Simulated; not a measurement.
# S4GaGeCd, PBE: a self-consistent calculation at fixed positions

Program: an electronic-structure code (development build), plane waves with its own PAW datasets. The cell is a crystal's, with a point defect. It was generated, and needn't be a real material.

## Input

Lengths are in Å, energies in eV and positions fractional. Keys for the starting density, mixing and convergence are left out.

```yaml
crystal:
  lattice:
    - [0.013676, 5.748229, -0.064434]
    - [5.656741, 0.013676, -0.053828]
    - [2.885493, 2.941146, -5.228832]
  atoms:
    - { symbol: S, position: [0.38017, 0.353815, 0.783862] }
    - { symbol: S, position: [0.613149, 0.147991, 0.272886] }
    - { symbol: S, position: [0.828071, 0.897436, 0.728524] }
    - { symbol: S, position: [0.106665, 0.546097, 0.286809] }
    - { symbol: Ga, position: [0.789451, 0.271383, 0.518297] }
    - { symbol: Ge, position: [0.511142, 0.451852, 0.047187] }
    - { symbol: Cd, position: [0.96966, 0.032463, 0.006992] }
kpoints:
  mp_grid: { grid: [4, 4, 4], shift: [0.5, 0.0, 0.5] }
magnetization:
  spin_polarized: false
scf:
  occupations: { method: cold, width: 0.189 }
  lower_state_search: "off"
hamiltonian:
  pseudopotentials: { kind: paw }
  xc: pbe
basis:
  ecutwfc: 420
```

## Result

- Free energy: -19940.5090 eV per cell, -2848.6441 eV per atom (its zero depends on the PAW datasets)
- Energy extrapolated to zero smearing: -19940.4986 eV per cell
- Valence electrons: 71
- k-points at the start of the run: 32
- Spin: not polarised

Electrons near each atom are the smooth valence density's integral over a sphere (radii in Å: S 1.32, Ga 1.40, Ge 1.40, Cd 1.40). The spheres may overlap, only waves up to 11 Å⁻¹ are summed, and the values aren't ionic charges.

| Atom | Electrons |
|---|---|
| S 1 | 5.36 |
| S 2 | 5.63 |
| S 3 | 5.51 |
| S 4 | 5.72 |
| Ga 5 | 13.00 |
| Ge 6 | 13.23 |
| Cd 7 | 18.80 |

Long-wave Fourier components of the smooth valence density, as its integral over the cell times exp(-iG·r), in electrons:

| h k l | d, Å | Re | Im |
|---|---|---|---|
| 0 0 1 | 5.168 | 16.0 | -2.86 |
| 1 0 1 | 5.072 | -0.27 | -5.77 |
| 0 1 1 | 5.002 | 5.37 | 7.97 |
| 1 0 0 | 4.975 | 6.53 | 15.6 |
| 0 1 0 | 4.922 | 3.08 | -20.9 |
| 1 1 1 | 4.040 | 17.3 | 3.32 |
| 1 -1 0 | 4.022 | 14.3 | 4.80 |
| 1 1 2 | 3.230 | 30.7 | -21.7 |
| 1 -1 1 | 3.178 | 30.7 | 7.04 |
| 1 -1 -1 | 3.171 | 33.3 | -6.13 |
| 1 1 0 | 3.138 | 29.8 | 9.45 |
| 1 0 2 | 2.985 | 12.2 | 13.6 |
| 0 1 2 | 2.968 | 2.08 | -9.61 |
| 1 0 -1 | 2.926 | 2.00 | -7.56 |

This state isn't known to be the ground state.
